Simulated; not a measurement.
# Ti2S6, PBEsol with spin-orbit coupling: a self-consistent calculation at fixed positions

Program: an electronic-structure code (development build), plane waves with its own PAW datasets. The cell is strained, with displaced atoms. It was generated, and needn't be a real material.

## Input

Lengths are in Å, energies in eV and positions fractional. Keys for the starting density, mixing and convergence are left out.

```yaml
crystal:
  lattice:
    - [4.987187, -0.004826, -0.000847]
    - [-0.003296, 3.413759, 0.036972]
    - [-1.170302, 0.096012, 8.671279]
  atoms:
    - { symbol: Ti, position: [0.252755, 0.23275, 0.138853], spin: 1, spin_axis: [-0.13374, 0.01097, 0.99096] }
    - { symbol: Ti, position: [0.757499, 0.734978, 0.835243], spin: 1, spin_axis: [-0.13374, 0.01097, 0.99096] }
    - { symbol: S, position: [0.491692, 0.263318, 0.661002] }
    - { symbol: S, position: [0.542687, 0.81309, 0.338671] }
    - { symbol: S, position: [0.755778, 0.255585, 0.034669] }
    - { symbol: S, position: [0.221146, 0.724488, 0.95658] }
    - { symbol: S, position: [0.895786, 0.236255, 0.668066] }
    - { symbol: S, position: [0.17545, 0.655052, 0.335624] }
kpoints:
  mp_grid: { grid: [4, 5, 2], shift: [0.5, 0.0, 0.0] }
magnetization:
  noncollinear: true
  spin_orbit: true
scf:
  occupations: { method: fermi_dirac, width: 0.0626 }
hamiltonian:
  pseudopotentials: { kind: paw_fr }
  xc: pbesol
basis:
  ecutwfc: 420
```

## Result

- Free energy: -10264.7235 eV per cell, -1283.0904 eV per atom (its zero depends on the PAW datasets)
- Energy extrapolated to zero smearing: -10264.7223 eV per cell
- Valence electrons: 60
- k-points at the start of the run: 40
- Spin: spinor wavefunctions, with every site's spin moment under 0.01 μB

Electrons near each atom are the smooth valence density's integral over a sphere (radii in Å: Ti 1.40, S 1.32). The spheres may overlap, only waves up to 11 Å⁻¹ are summed, and the values aren't ionic charges.

| Atom | Electrons |
|---|---|
| Ti 1 | 11.18 |
| Ti 2 | 11.19 |
| S 3 | 5.46 |
| S 4 | 5.55 |
| S 5 | 5.39 |
| S 6 | 5.50 |
| S 7 | 5.55 |
| S 8 | 5.67 |

Long-wave Fourier components of the smooth valence density, as its integral over the cell times exp(-iG·r), in electrons:

| h k l | d, Å | Re | Im |
|---|---|---|---|
| 0 0 1 | 8.669 | 12.2 | 1.36 |
| 1 0 0 | 4.942 | -1.86 | -0.24 |
| 1 0 -1 | 4.565 | 20.2 | -2.73 |
| 0 0 2 | 4.335 | -6.23 | -0.43 |
| 1 0 1 | 4.066 | -13.9 | 0.78 |
| 1 0 -2 | 3.499 | 9.98 | -2.17 |
| 0 1 0 | 3.413 | -1.07 | -0.75 |
| 0 1 1 | 3.200 | -4.78 | -1.68 |
| 0 1 -1 | 3.153 | 4.51 | 0.11 |
| 1 0 2 | 3.062 | -7.38 | -2.11 |
| 0 0 3 | 2.890 | -0.07 | -3.13 |
| 1 1 0 | 2.810 | -7.81 | 0.48 |
| 1 -1 0 | 2.807 | 5.39 | 0.27 |
| 1 -1 -1 | 2.747 | 2.53 | -3.83 |

This state isn't known to be the ground state.
